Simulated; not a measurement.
# Sr2CuO4, r2SCAN: a self-consistent calculation at fixed positions

Program: an electronic-structure code (development build), plane waves with its own PAW datasets. The cell is a known structure type with other elements put in, at an estimated volume. It was generated, and needn't be a real material.

## Input

Lengths are in Å, energies in eV and positions fractional. Keys for the starting density, mixing and convergence are left out.

```yaml
crystal:
  lattice:
    - [0.0, 3.86486938, 0.0]
    - [3.86486938, 0.0, 0.0]
    - [1.93243469, 1.93243469, -6.34094123]
  atoms:
    - { symbol: Sr, position: [0.3538, 0.3538, 0.2924] }
    - { symbol: Sr, position: [0.6462, 0.6462, 0.7076] }
    - { symbol: Cu, position: [0.0, 0.0, 0.0] }
    - { symbol: O, position: [0.5, 0.0, 0.0] }
    - { symbol: O, position: [0.0, 0.5, 0.0] }
    - { symbol: O, position: [0.163, 0.163, 0.674] }
    - { symbol: O, position: [0.837, 0.837, 0.326] }
kpoints:
  mp_grid: { grid: [5, 5, 3], shift: [0.0, 0.0, 0.5] }
magnetization:
  spin_polarized: false
scf:
  occupations: { method: gaussian, width: 0.0174 }
  lower_state_search: "off"
hamiltonian:
  pseudopotentials: { kind: paw }
  xc: r2scan
basis:
  ecutwfc: 500
```

## Result

- Free energy: -16019.2575 eV per cell, -2288.4654 eV per atom (its zero depends on the PAW datasets)
- Energy extrapolated to zero smearing: -16019.2571 eV per cell
- Valence electrons: 63
- k-points at the start of the run: 24
- Spin: not polarised

Electrons near each atom are the smooth valence density's integral over a sphere (radii in Å: Sr 1.40, Cu 1.40, O 0.95). The spheres may overlap, only waves up to 11 Å⁻¹ are summed, and the values aren't ionic charges.

| Atom | Electrons |
|---|---|
| Sr 1 | 8.06 |
| Sr 2 | 8.06 |
| Cu 3 | 19.28 |
| O 4 | 5.65 |
| O 5 | 5.65 |
| O 6 | 5.60 |
| O 7 | 5.60 |

Long-wave Fourier components of the smooth valence density, as its integral over the cell times exp(-iG·r), in electrons:

| h k l | d, Å | Re | Im |
|---|---|---|---|
| 0 0 1 | 6.341 | 19.5 | 0.00 |
| 0 1 0 | 3.697 | 13.7 | 0.00 |
| 0 1 1 | 3.697 | 13.7 | 0.00 |
| 1 0 0 | 3.697 | 13.7 | 0.00 |
| 1 0 1 | 3.697 | 13.7 | 0.00 |
| 0 0 2 | 3.171 | 9.86 | 0.00 |
| 0 1 2 | 2.852 | 13.3 | 0.00 |
| 0 1 -1 | 2.852 | 13.3 | 0.00 |
| 1 0 2 | 2.852 | 13.3 | 0.00 |
| 1 0 -1 | 2.852 | 13.3 | 0.00 |
| 1 1 1 | 2.733 | 22.0 | 0.00 |
| 1 -1 0 | 2.733 | 22.0 | 0.00 |
| 1 1 0 | 2.510 | -0.32 | 0.00 |
| 1 1 2 | 2.510 | -0.32 | 0.00 |

This state isn't known to be the ground state.
